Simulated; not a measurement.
# Lu4Si8Ru4, r2SCAN: a self-consistent calculation at fixed positions

Program: an electronic-structure code (development build), plane waves with its own PAW datasets. The cell is a known structure type with other elements put in, at an estimated volume. It was generated, and needn't be a real material.

## Input

Lengths are in Å, energies in eV and positions fractional. Keys for the starting density, mixing and convergence are left out.

```yaml
crystal:
  lattice:
    - [0.0, 8.298111, 0.0]
    - [4.034116, 0.0, 0.0]
    - [2.017058, 4.149055, -7.758901]
  atoms:
    - { symbol: Lu, position: [0.7966, 0.2966, 0.4068] }
    - { symbol: Lu, position: [0.2034, 0.7034, 0.5932] }
    - { symbol: Lu, position: [0.76146, 0.5, 0.0] }
    - { symbol: Lu, position: [0.23854, 0.5, 0.0] }
    - { symbol: Si, position: [0.92278, 0.92278, 0.15444] }
    - { symbol: Si, position: [0.07722, 0.07722, 0.84556] }
    - { symbol: Si, position: [0.46061, 0.30345, 0.3931] }
    - { symbol: Si, position: [0.14629, 0.30345, 0.3931] }
    - { symbol: Si, position: [0.53939, 0.69655, 0.6069] }
    - { symbol: Si, position: [0.85371, 0.69655, 0.6069] }
    - { symbol: Si, position: [0.57946, 0.07946, 0.84108] }
    - { symbol: Si, position: [0.42054, 0.92054, 0.15892] }
    - { symbol: Ru, position: [0.39578, 0.1474, 0.7052] }
    - { symbol: Ru, position: [0.89902, 0.1474, 0.7052] }
    - { symbol: Ru, position: [0.60422, 0.8526, 0.2948] }
    - { symbol: Ru, position: [0.10098, 0.8526, 0.2948] }
kpoints:
  mp_grid: { grid: [3, 5, 3], shift: [0.0, 0.0, 0.5] }
magnetization:
  spin_polarized: false
scf:
  occupations: { method: gaussian, width: 0.0608 }
  lower_state_search: "off"
hamiltonian:
  pseudopotentials: { kind: paw }
  xc: r2scan
basis:
  ecutwfc: 500
```

## Result

- Free energy: -87661.1812 eV per cell, -5478.8238 eV per atom (its zero depends on the PAW datasets)
- Energy extrapolated to zero smearing: -87661.1741 eV per cell
- Valence electrons: 196
- k-points at the start of the run: 16
- Spin: not polarised

Electrons near each atom are the smooth valence density's integral over a sphere (radii in Å: Lu 1.40, Si 1.40, Ru 1.40). The spheres may overlap, only waves up to 11 Å⁻¹ are summed, and the values aren't ionic charges.

| Atom | Electrons |
|---|---|
| Lu 1 | 23.14 |
| Lu 2 | 23.14 |
| Lu 3 | 22.82 |
| Lu 4 | 22.82 |
| Si 5 | 3.89 |
| Si 6 | 3.89 |
| Si 7 | 3.91 |
| Si 8 | 3.91 |
| Si 9 | 3.91 |
| Si 10 | 3.91 |
| Si 11 | 3.61 |
| Si 12 | 3.61 |
| Ru 13 | 15.80 |
| Ru 14 | 15.80 |
| Ru 15 | 15.80 |
| Ru 16 | 15.80 |

Long-wave Fourier components of the smooth valence density, as its integral over the cell times exp(-iG·r), in electrons:

| h k l | d, Å | Re | Im |
|---|---|---|---|
| 0 0 1 | 7.759 | -11.8 | 0.00 |
| 1 0 0 | 7.318 | 14.8 | 0.00 |
| 1 0 1 | 7.318 | 14.8 | 0.00 |
| 1 0 -1 | 4.390 | -24.8 | 0.00 |
| 1 0 2 | 4.390 | -24.8 | 0.00 |
| 2 0 1 | 4.149 | -43.3 | 0.00 |
| 0 1 0 | 3.904 | -17.6 | 0.00 |
| 0 1 1 | 3.904 | -17.6 | 0.00 |
| 0 0 2 | 3.880 | 13.1 | 0.00 |
| 2 0 0 | 3.659 | -51.0 | 0.00 |
| 2 0 2 | 3.659 | -51.0 | 0.00 |
| 1 1 1 | 3.628 | -36.5 | 0.00 |
| 1 -1 0 | 3.628 | -36.5 | 0.00 |
| 1 1 0 | 3.287 | 25.2 | 0.00 |

This state isn't known to be the ground state.
